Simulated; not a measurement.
# Se8Cu4Ce4, PBE: a self-consistent calculation at fixed positions

Program: an electronic-structure code (development build), plane waves with its own PAW datasets. The cell is strained, with displaced atoms. It was generated, and needn't be a real material.

## Input

Lengths are in Å, energies in eV and positions fractional. Keys for the starting density, mixing and convergence are left out.

```yaml
crystal:
  lattice:
    - [6.857183, 0.105242, 0.023189]
    - [0.117195, 7.610929, 0.010091]
    - [-0.910305, -0.004825, 7.075596]
  atoms:
    - { symbol: Se, position: [0.570246, 0.273999, 0.999941] }
    - { symbol: Se, position: [0.421658, 0.780495, 0.505831] }
    - { symbol: Se, position: [0.417579, 0.738557, 0.00724] }
    - { symbol: Se, position: [0.582292, 0.225004, 0.504785] }
    - { symbol: Se, position: [0.110821, 0.380494, 0.294655] }
    - { symbol: Se, position: [0.921319, 0.8892, 0.218408] }
    - { symbol: Se, position: [0.903843, 0.598164, 0.718881] }
    - { symbol: Se, position: [0.099639, 0.108655, 0.785428] }
    - { symbol: Cu, position: [0.080956, 0.65214, 0.055654] }
    - { symbol: Cu, position: [0.923407, 0.161766, 0.436825] }
    - { symbol: Cu, position: [0.928204, 0.344299, 0.952105] }
    - { symbol: Cu, position: [0.052769, 0.844579, 0.539611] }
    - { symbol: Ce, position: [0.317967, 0.048925, 0.189195] }
    - { symbol: Ce, position: [0.685533, 0.543169, 0.314309] }
    - { symbol: Ce, position: [0.690561, 0.947917, 0.782954] }
    - { symbol: Ce, position: [0.308375, 0.445683, 0.699407] }
kpoints:
  mp_grid: { grid: [3, 3, 3], shift: [0.5, 0.5, 0.0] }
magnetization:
  spin_polarized: false
scf:
  occupations: { method: fermi_dirac }
  lower_state_search: "off"
hamiltonian:
  pseudopotentials: { kind: paw }
  xc: pbe
basis:
  ecutwfc: 420
```

## Result

- Free energy: -96574.5414 eV per cell, -6035.9088 eV per atom (its zero depends on the PAW datasets)
- Energy extrapolated to zero smearing: -96573.9222 eV per cell
- Valence electrons: 252
- k-points at the start of the run: 14
- Spin: not polarised

Electrons near each atom are the smooth valence density's integral over a sphere (radii in Å: Se 1.40, Cu 1.40, Ce 1.40). The spheres may overlap, only waves up to 11 Å⁻¹ are summed, and the values aren't ionic charges.

| Atom | Electrons |
|---|---|
| Se 1 | 15.15 |
| Se 2 | 15.18 |
| Se 3 | 15.16 |
| Se 4 | 15.20 |
| Se 5 | 15.11 |
| Se 6 | 15.13 |
| Se 7 | 15.14 |
| Se 8 | 15.08 |
| Cu 9 | 18.48 |
| Cu 10 | 18.52 |
| Cu 11 | 18.45 |
| Cu 12 | 18.50 |
| Ce 13 | 9.34 |
| Ce 14 | 9.29 |
| Ce 15 | 9.30 |
| Ce 16 | 9.29 |

Long-wave Fourier components of the smooth valence density, as its integral over the cell times exp(-iG·r), in electrons:

| h k l | d, Å | Re | Im |
|---|---|---|---|
| 0 1 0 | 7.608 | 0.89 | -2.46 |
| 0 0 1 | 7.079 | -1.97 | -2.01 |
| 1 0 0 | 6.802 | 46.1 | -1.82 |
| 1 0 -1 | 5.241 | 1.83 | -2.96 |
| 0 1 1 | 5.189 | -23.9 | -1.48 |
| 0 1 -1 | 5.176 | -24.8 | 1.33 |
| 1 1 0 | 5.150 | 20.2 | 0.48 |
| 1 -1 0 | 4.995 | -21.9 | -0.47 |
| 1 0 1 | 4.626 | -4.12 | -7.35 |
| 1 1 -1 | 4.361 | -22.8 | 2.58 |
| 1 -1 -1 | 4.272 | -25.8 | -0.73 |
| 1 1 1 | 3.993 | -13.5 | -7.03 |
| 1 -1 1 | 3.913 | -17.7 | -2.08 |
| 0 2 0 | 3.804 | -41.9 | 4.69 |

This state isn't known to be the ground state.
